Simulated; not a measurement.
# SiCo2Mn, r2SCAN: a self-consistent calculation at fixed positions

Program: an electronic-structure code (development build), plane waves with its own PAW datasets. The cell is a slab in vacuum. It was generated, and needn't be a real material.

## Input

Lengths are in Å, energies in eV and positions fractional. Keys for the starting density, mixing and convergence are left out.

```yaml
crystal:
  lattice:
    - [4.040561, 0.0, 0.0]
    - [2.059495, -3.553874, 0.0]
    - [0.0, 0.0, 19.42057356]
  atoms:
    - { symbol: Si, position: [0.701002, 0.570571, 0.48026009] }
    - { symbol: Co, position: [0.327296, 0.234634, 0.43768017] }
    - { symbol: Co, position: [0.965423, 0.953351, 0.5242341] }
    - { symbol: Mn, position: [0.32454, 0.228951, 0.56231983] }
kpoints:
  mp_grid: { grid: [5, 5, 1], shift: [0.0, 0.5, 0.0] }
magnetization:
  spin_polarized: false
scf:
  occupations: { method: fermi_dirac }
  lower_state_search: "off"
hamiltonian:
  pseudopotentials: { kind: paw }
  xc: r2scan
efield:
  axis: 3
  dipole_correction: true
  amplitude: -0.127
basis:
  ecutwfc: 500
```

## Result

- Free energy: -14799.7494 eV per cell, -3699.9373 eV per atom (its zero depends on the PAW datasets)
- Energy extrapolated to zero smearing: -14799.5855 eV per cell
- Valence electrons: 53
- k-points at the start of the run: 13
- Spin: not polarised

Electrons near each atom are the smooth valence density's integral over a sphere (radii in Å: Si 1.40, Co 1.39, Mn 1.40). The spheres may overlap, only waves up to 11 Å⁻¹ are summed, and the values aren't ionic charges.

| Atom | Electrons |
|---|---|
| Si 1 | 3.38 |
| Co 2 | 16.40 |
| Co 3 | 16.72 |
| Mn 4 | 14.28 |

Long-wave Fourier components of the smooth valence density, as its integral over the cell times exp(-iG·r), in electrons:

| h k l | d, Å | Re | Im |
|---|---|---|---|
| 0 0 1 | 19.421 | -49.8 | 1.32 |
| 0 0 2 | 9.710 | 41.0 | -2.63 |
| 0 0 3 | 6.473 | -28.5 | 3.92 |
| 0 0 4 | 4.855 | 14.8 | -5.24 |
| 0 0 5 | 3.884 | -2.05 | 6.59 |
| 0 1 0 | 3.554 | 14.5 | -20.0 |
| 1 1 0 | 3.529 | -11.4 | 13.9 |
| 1 0 0 | 3.496 | 1.50 | -17.5 |
| 0 1 1 | 3.496 | -15.4 | 20.4 |
| 0 1 -1 | 3.496 | -12.7 | 15.9 |
| 1 1 1 | 3.472 | 9.15 | -10.6 |
| 1 1 -1 | 3.472 | 10.5 | -15.7 |
| 1 0 1 | 3.441 | -3.18 | 18.3 |
| 1 0 -1 | 3.441 | -1.17 | 13.3 |

This state isn't known to be the ground state.
